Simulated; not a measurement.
# SiBaGeH, a composed functional: a self-consistent calculation at fixed positions

Program: an electronic-structure code (development build), plane waves with its own PAW datasets. The cell is a known structure type with other elements put in, at an estimated volume. It was generated, and needn't be a real material.

## Input

Lengths are in Å, energies in eV and positions fractional. Keys for the starting density, mixing and convergence are left out.

```yaml
crystal:
  lattice:
    - [2.170657, 3.759684, 0.0]
    - [-2.170657, 3.759684, 0.0]
    - [0.0, 0.0, 5.227176]
  atoms:
    - { symbol: Si, position: [0.6667, 0.6666, 0.5506] }
    - { symbol: Ba, position: [0.0, 0.0, 0.0] }
    - { symbol: Ge, position: [0.3333, 0.3334, 0.4463] }
    - { symbol: H, position: [0.6667, 0.6666, 0.883] }
kpoints:
  mp_grid: { grid: [3, 3, 2], shift: [0, 0, 0] }
magnetization:
  spin_polarized: false
scf:
  occupations: { method: methfessel_paxton, width: 0.0982 }
hamiltonian:
  pseudopotentials: { kind: paw }
  xc: { exchange: pbe, correlation: pbe, exx: { coeff: 0.082 } }
basis:
  ecutwfc: 420
```

## Result

The hybrid ran on the mesh above. Its free energy and density were then corrected to a 5×5×4 mesh, by adding the change that a PBE run showed between the two meshes.

- Free energy: -10899.1254 eV per cell, -2724.7813 eV per atom (its zero depends on the PAW datasets)
- Valence electrons: 29
- k-points at the start of the run: 8
- Spin: not polarised

Electrons near each atom are the smooth valence density's integral over a sphere (radii in Å: Si 1.40, Ba 1.40, Ge 1.40, H 0.66). The spheres may overlap, only waves up to 11 Å⁻¹ are summed, and the values aren't ionic charges.

| Atom | Electrons |
|---|---|
| Si 1 | 3.28 |
| Ba 2 | 7.38 |
| Ge 3 | 12.90 |
| H 4 | 0.67 |

Long-wave Fourier components of the smooth valence density, as its integral over the cell times exp(-iG·r), in electrons:

| h k l | d, Å | Re | Im |
|---|---|---|---|
| 0 0 1 | 5.227 | -6.70 | -2.63 |
| 0 1 0 | 3.760 | -1.90 | -7.23 |
| 1 1 0 | 3.760 | -1.89 | 7.23 |
| 1 0 0 | 3.760 | -1.89 | -7.23 |
| 0 1 1 | 3.052 | 4.85 | 8.78 |
| 0 1 -1 | 3.052 | 11.9 | 6.30 |
| 1 1 1 | 3.052 | 11.9 | -6.30 |
| 1 1 -1 | 3.052 | 4.84 | -8.79 |
| 1 0 1 | 3.052 | 4.84 | 8.79 |
| 1 0 -1 | 3.052 | 11.9 | 6.30 |
| 0 0 2 | 2.614 | 9.94 | 5.76 |
| 1 2 0 | 2.171 | 9.86 | 0.00 |
| 1 -1 0 | 2.171 | 9.86 | 0.00 |
| 2 1 0 | 2.171 | 9.86 | 0.00 |

This state isn't known to be the ground state.
